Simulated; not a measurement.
# Rb3Cl6Sc, PBE: a self-consistent calculation at fixed positions

Program: an electronic-structure code (development build), plane waves with its own PAW datasets. The cell matches entry 7700433 of the Crystallography Open Database, at 1.025 times its volume per atom.

## Input

Lengths are in Å, energies in eV and positions fractional. Keys for the starting density, mixing and convergence are left out.

```yaml
crystal:
  lattice:
    - [0.0, 5.387303, 5.387303]
    - [5.387303, 0.0, 5.387303]
    - [5.387303, 5.387303, 0.0]
  atoms:
    - { symbol: Rb, position: [0.25, 0.25, 0.25] }
    - { symbol: Rb, position: [0.75, 0.75, 0.75] }
    - { symbol: Rb, position: [0.5, 0.5, 0.5] }
    - { symbol: Cl, position: [0.2299, 0.7701, 0.7701] }
    - { symbol: Cl, position: [0.7701, 0.2299, 0.7701] }
    - { symbol: Cl, position: [0.7701, 0.2299, 0.2299] }
    - { symbol: Cl, position: [0.2299, 0.7701, 0.2299] }
    - { symbol: Cl, position: [0.7701, 0.7701, 0.2299] }
    - { symbol: Cl, position: [0.2299, 0.2299, 0.7701] }
    - { symbol: Sc, position: [0.0, 0.0, 0.0] }
kpoints:
  mp_grid: { grid: [3, 3, 3], shift: [0.0, 0.0, 0.0] }
magnetization:
  spin_polarized: false
scf:
  occupations: { method: gaussian, width: 0.0605 }
  lower_state_search: "off"
hamiltonian:
  pseudopotentials: { kind: paw }
  xc: pbe
basis:
  ecutwfc: 420
```

## Result

- Free energy: -18434.9685 eV per cell, -1843.4969 eV per atom (its zero depends on the PAW datasets)
- Energy extrapolated to zero smearing: -18434.9685 eV per cell
- Valence electrons: 80
- k-points at the start of the run: 4
- Spin: not polarised

Electrons near each atom are the smooth valence density's integral over a sphere (radii in Å: Rb 1.40, Cl 1.28, Sc 1.40). The spheres may overlap, only waves up to 11 Å⁻¹ are summed, and the values aren't ionic charges.

| Atom | Electrons |
|---|---|
| Rb 1 | 7.41 |
| Rb 2 | 7.41 |
| Rb 3 | 7.57 |
| Cl 4 | 6.26 |
| Cl 5 | 6.26 |
| Cl 6 | 6.26 |
| Cl 7 | 6.26 |
| Cl 8 | 6.26 |
| Cl 9 | 6.26 |
| Sc 10 | 9.61 |

Long-wave Fourier components of the smooth valence density, as its integral over the cell times exp(-iG·r), in electrons:

| h k l | d, Å | Re | Im |
|---|---|---|---|
| 0 0 1 | 6.221 | 6.58 | 0.00 |
| 0 1 0 | 6.221 | 6.58 | 0.00 |
| 1 0 0 | 6.221 | 6.58 | 0.00 |
| 1 1 1 | 6.221 | 6.58 | 0.00 |
| 0 1 1 | 5.387 | 14.1 | 0.00 |
| 1 0 1 | 5.387 | 14.1 | 0.00 |
| 1 1 0 | 5.387 | 14.1 | 0.00 |
| 0 1 -1 | 3.809 | 14.7 | 0.00 |
| 1 0 -1 | 3.809 | 14.7 | 0.00 |
| 1 1 2 | 3.809 | 14.7 | 0.00 |
| 1 2 1 | 3.809 | 14.7 | 0.00 |
| 1 -1 0 | 3.809 | 14.7 | 0.00 |
| 2 1 1 | 3.809 | 14.7 | 0.00 |
| 0 1 2 | 3.249 | 1.05 | 0.00 |

This state isn't known to be the ground state.
